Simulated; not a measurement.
# Cl4Se4, PBE: a self-consistent calculation at fixed positions

Program: an electronic-structure code (development build), plane waves with its own PAW datasets. The cell is disordered. It was generated, and needn't be a real material.

## Input

Lengths are in Å, energies in eV and positions fractional. Keys for the starting density, mixing and convergence are left out.

```yaml
crystal:
  lattice:
    - [6.27244, -0.653538, -0.482986]
    - [1.001197, 5.833194, -0.199326]
    - [-1.403095, 0.380483, 6.505248]
  atoms:
    - { symbol: Cl, position: [0.470956, 0.248684, 0.118662] }
    - { symbol: Cl, position: [0.887287, 0.763217, 0.299286] }
    - { symbol: Cl, position: [0.347875, 0.721044, 0.945556] }
    - { symbol: Cl, position: [0.130757, 0.13236, 0.68925] }
    - { symbol: Se, position: [0.388034, 0.870315, 0.408843] }
    - { symbol: Se, position: [0.828537, 0.792965, 0.815194] }
    - { symbol: Se, position: [0.536331, 0.362427, 0.616073] }
    - { symbol: Se, position: [0.939552, 0.299063, 0.055756] }
kpoints:
  mp_grid: { grid: [3, 3, 3], shift: [0.5, 0.5, 0.0] }
magnetization:
  spin_polarized: false
scf:
  occupations: { method: fermi_dirac }
  lower_state_search: "off"
hamiltonian:
  pseudopotentials: { kind: paw }
  xc: pbe
basis:
  ecutwfc: 420
```

## Result

- Free energy: -26188.0155 eV per cell, -3273.5019 eV per atom (its zero depends on the PAW datasets)
- Energy extrapolated to zero smearing: -26187.8288 eV per cell
- Valence electrons: 92
- k-points at the start of the run: 14
- Spin: not polarised

Electrons near each atom are the smooth valence density's integral over a sphere (radii in Å: Cl 1.28, Se 1.40). The spheres may overlap, only waves up to 11 Å⁻¹ are summed, and the values aren't ionic charges.

| Atom | Electrons |
|---|---|
| Cl 1 | 5.94 |
| Cl 2 | 5.97 |
| Cl 3 | 5.96 |
| Cl 4 | 5.95 |
| Se 5 | 14.33 |
| Se 6 | 14.34 |
| Se 7 | 14.37 |
| Se 8 | 14.35 |

Long-wave Fourier components of the smooth valence density, as the integral over the cell of the density times exp(-iG·r), in electrons:

| h k l | d, Å | Re | Im |
|---|---|---|---|
| 0 0 1 | 6.381 | 2.42 | 7.82 |
| 1 0 0 | 6.041 | -5.43 | 5.46 |
| 0 1 0 | 5.908 | 3.37 | 1.11 |
| 1 0 -1 | 5.201 | 31.4 | 9.57 |
| 1 1 0 | 4.375 | 1.56 | -7.23 |
| 0 1 1 | 4.352 | -6.47 | -9.81 |
| 0 1 -1 | 4.318 | -4.82 | -2.78 |
| 1 -1 0 | 4.087 | 3.20 | -7.42 |
| 1 1 -1 | 4.008 | 6.65 | -3.96 |
| 1 0 1 | 3.864 | 13.9 | 9.60 |
| 1 -1 -1 | 3.807 | -8.09 | -7.87 |
| 1 1 1 | 3.308 | -17.1 | 0.90 |
| 1 0 -2 | 3.233 | -9.11 | -11.2 |
| 0 0 2 | 3.190 | 4.22 | -1.73 |

This state isn't known to be the ground state.
